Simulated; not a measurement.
# Ir4Cm2, r2SCAN: a self-consistent calculation at fixed positions

Program: an electronic-structure code (development build), plane waves with its own PAW datasets. The cell is strained, with displaced atoms. It was generated, and needn't be a real material.

## Input

Lengths are in Å, energies in eV and positions fractional. Keys for the starting density, mixing and convergence are left out.

```yaml
crystal:
  lattice:
    - [0.057516, 3.767963, 3.825642]
    - [3.770364, 0.031278, 3.85188]
    - [3.786722, 3.810559, 0.01492]
  atoms:
    - { symbol: Ir, position: [0.628544, 0.621545, 0.618496] }
    - { symbol: Ir, position: [0.150966, 0.634652, 0.631819] }
    - { symbol: Ir, position: [0.612832, 0.648225, 0.158076] }
    - { symbol: Ir, position: [0.628325, 0.139956, 0.623371] }
    - { symbol: Cm, position: [0.014613, 0.978008, 0.979414] }
    - { symbol: Cm, position: [0.240511, 0.248699, 0.250339] }
kpoints:
  mp_grid: { grid: [4, 4, 4], shift: [0.0, 0.5, 0.0] }
magnetization:
  spin_polarized: true
scf:
  occupations: { method: fermi_dirac, width: 0.0698 }
hamiltonian:
  pseudopotentials: { kind: paw }
  xc: r2scan
basis:
  ecutwfc: 500
```

## Result

- Free energy: -80197.3601 eV per cell, -13366.2267 eV per atom (its zero depends on the PAW datasets)
- Energy extrapolated to zero smearing: -80197.3373 eV per cell
- Valence electrons: 104
- k-points at the start of the run: 32
- Spin: collinear
- Total spin moment of the cell: about 14.0 μB

Electrons near each atom are the smooth valence density's integral over a sphere (radii in Å: Ir 1.40, Cm 1.40). The spheres may overlap, only waves up to 11 Å⁻¹ are summed, and the values aren't ionic charges. The spin moments are the program's own, from other spheres that don't overlap.

| Atom | Electrons | Spin moment, μB |
|---|---|---|
| Ir 1 | 16.30 | -0.07 |
| Ir 2 | 16.32 | -0.07 |
| Ir 3 | 16.30 | -0.06 |
| Ir 4 | 16.21 | -0.06 |
| Cm 5 | 15.51 | 6.72 |
| Cm 6 | 15.51 | 6.77 |

Long-wave Fourier components of the smooth valence density, as its integral over the cell times exp(-iG·r), in electrons:

| h k l | d, Å | Re | Im |
|---|---|---|---|
| 1 1 1 | 4.410 | -12.3 | 3.73 |
| 0 0 1 | 4.387 | -7.89 | 5.50 |
| 0 1 0 | 4.361 | -4.68 | 8.16 |
| 1 0 0 | 4.321 | -6.75 | 2.73 |
| 1 1 0 | 3.831 | 3.26 | -0.61 |
| 1 0 1 | 3.773 | 4.15 | -0.59 |
| 0 1 1 | 3.749 | 4.24 | 2.32 |
| 1 2 1 | 2.694 | 15.3 | -2.06 |
| 0 1 -1 | 2.692 | 16.8 | 0.22 |
| 1 1 2 | 2.686 | 16.9 | 2.98 |
| 2 1 1 | 2.684 | 17.2 | 2.46 |
| 1 0 -1 | 2.665 | 16.7 | -3.58 |
| 1 -1 0 | 2.634 | 15.9 | 0.33 |
| 2 2 1 | 2.312 | 15.9 | -16.8 |

This state isn't known to be the ground state. An open f shell has many self-consistent states, and a run often ends in a higher one.
